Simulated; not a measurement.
# Si4Ba2, a composed functional: a self-consistent calculation at fixed positions

Program: an electronic-structure code (development build), plane waves with its own PAW datasets. The cell is strained, with displaced atoms. It was generated, and needn't be a real material.

## Input

Lengths are in Å, energies in eV and positions fractional. Keys for the starting density, mixing and convergence are left out.

```yaml
crystal:
  lattice:
    - [6.493235, 3.805025, 0.025098]
    - [-2.140467, 3.763552, 0.013582]
    - [0.006335, 0.020913, 4.768175]
  atoms:
    - { symbol: Si, position: [0.182795, 0.558441, 0.535082] }
    - { symbol: Si, position: [0.678968, 0.037621, 0.482514] }
    - { symbol: Si, position: [0.307135, 0.01219, 0.518546] }
    - { symbol: Si, position: [0.825894, 0.495826, 0.464805] }
    - { symbol: Ba, position: [0.007073, 0.013554, 0.005167] }
    - { symbol: Ba, position: [0.50747, 0.524549, 0.989056] }
kpoints:
  mp_grid: { grid: [2, 3, 2], shift: [0, 0, 0] }
magnetization:
  spin_polarized: false
scf:
  occupations: { method: cold, width: 0.0414 }
hamiltonian:
  pseudopotentials: { kind: paw }
  xc:
    exchange: pbe
    correlation: pbe
    exx: { coeff: 0.34, omega: 0.294 }
basis:
  ecutwfc: 420
```

## Result

The hybrid ran on the mesh above. Its free energy and density were then corrected to a 3×4×4 mesh, by adding the change that a PBE run showed between the two meshes.

- Free energy: -14459.0069 eV per cell, -2409.8345 eV per atom (its zero depends on the PAW datasets)
- Valence electrons: 36
- k-points at the start of the run: 8
- Spin: not polarised

Electrons near each atom are the smooth valence density's integral over a sphere (radii in Å: Si 1.40, Ba 1.40). The spheres may overlap, only waves up to 11 Å⁻¹ are summed, and the values aren't ionic charges.

| Atom | Electrons |
|---|---|
| Si 1 | 3.36 |
| Si 2 | 3.25 |
| Si 3 | 3.35 |
| Si 4 | 3.27 |
| Ba 5 | 7.42 |
| Ba 6 | 7.40 |

Long-wave Fourier components of the smooth valence density, as its integral over the cell times exp(-iG·r), in electrons:

| h k l | d, Å | Re | Im |
|---|---|---|---|
| 1 0 0 | 7.525 | 0.29 | -0.16 |
| 0 0 1 | 4.768 | 2.86 | 0.24 |
| 0 1 0 | 4.329 | 0.16 | 0.45 |
| 1 0 1 | 4.040 | 1.11 | -0.41 |
| 1 0 -1 | 4.016 | -1.33 | 0.69 |
| 1 1 0 | 3.774 | 7.62 | -1.30 |
| 2 0 0 | 3.763 | 4.82 | -0.98 |
| 1 -1 0 | 3.732 | 5.77 | 0.07 |
| 0 1 1 | 3.215 | -0.27 | -0.12 |
| 0 1 -1 | 3.195 | 0.14 | 0.56 |
| 1 1 1 | 2.972 | 7.42 | -1.07 |
| 2 0 1 | 2.963 | 9.52 | -0.47 |
| 1 1 -1 | 2.947 | 7.63 | -1.40 |
| 2 0 -1 | 2.944 | 8.89 | -0.61 |

This state isn't known to be the ground state.
